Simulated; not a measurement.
# CaSe, PBE: a self-consistent calculation at fixed positions

Program: an electronic-structure code (development build), plane waves with its own PAW datasets. The cell is a known structure type with other elements put in, at an estimated volume. It was generated, and needn't be a real material.

## Input

Lengths are in Å, energies in eV and positions fractional. Keys for the starting density, mixing and convergence are left out.

```yaml
crystal:
  lattice:
    - [0.0, 3.010804, 3.010804]
    - [3.010804, 0.0, 3.010804]
    - [3.010804, 3.010804, 0.0]
  atoms:
    - { symbol: Ca, position: [0.0, 0.0, 0.0] }
    - { symbol: Se, position: [0.5, 0.5, 0.5] }
kpoints:
  mp_grid: { grid: [5, 5, 5], shift: [0.0, 0.0, 0.0] }
magnetization:
  spin_polarized: false
scf:
  occupations: { method: fermi_dirac }
  lower_state_search: "off"
hamiltonian:
  pseudopotentials: { kind: paw }
  xc: pbe
basis:
  ecutwfc: 420
```

## Result

- Free energy: -7289.9921 eV per cell, -3644.9961 eV per atom (its zero depends on the PAW datasets)
- Energy extrapolated to zero smearing: -7289.9921 eV per cell
- Valence electrons: 26
- k-points at the start of the run: 10
- Spin: not polarised

Electrons near each atom are the smooth valence density's integral over a sphere (radii in Å: Ca 1.40, Se 1.40). The spheres may overlap, only waves up to 11 Å⁻¹ are summed, and the values aren't ionic charges.

| Atom | Electrons |
|---|---|
| Ca 1 | 8.38 |
| Se 2 | 15.11 |

Long-wave Fourier components of the smooth valence density, as its integral over the cell times exp(-iG·r), in electrons:

| h k l | d, Å | Re | Im |
|---|---|---|---|
| 1 1 1 | 3.477 | -5.73 | 0.00 |
| 0 0 1 | 3.477 | -5.73 | 0.00 |
| 0 1 0 | 3.477 | -5.73 | 0.00 |
| 1 0 0 | 3.477 | -5.73 | 0.00 |
| 0 1 1 | 3.011 | 16.6 | 0.00 |
| 1 0 1 | 3.011 | 16.6 | 0.00 |
| 1 1 0 | 3.011 | 16.6 | 0.00 |
| 1 2 1 | 2.129 | 12.1 | 0.00 |
| 2 1 1 | 2.129 | 12.1 | 0.00 |
| 0 1 -1 | 2.129 | 12.1 | 0.00 |
| 1 0 -1 | 2.129 | 12.1 | 0.00 |
| 1 1 2 | 2.129 | 12.1 | 0.00 |
| 1 -1 0 | 2.129 | 12.1 | 0.00 |
| 0 2 1 | 1.816 | -3.88 | 0.00 |

This state isn't known to be the ground state.
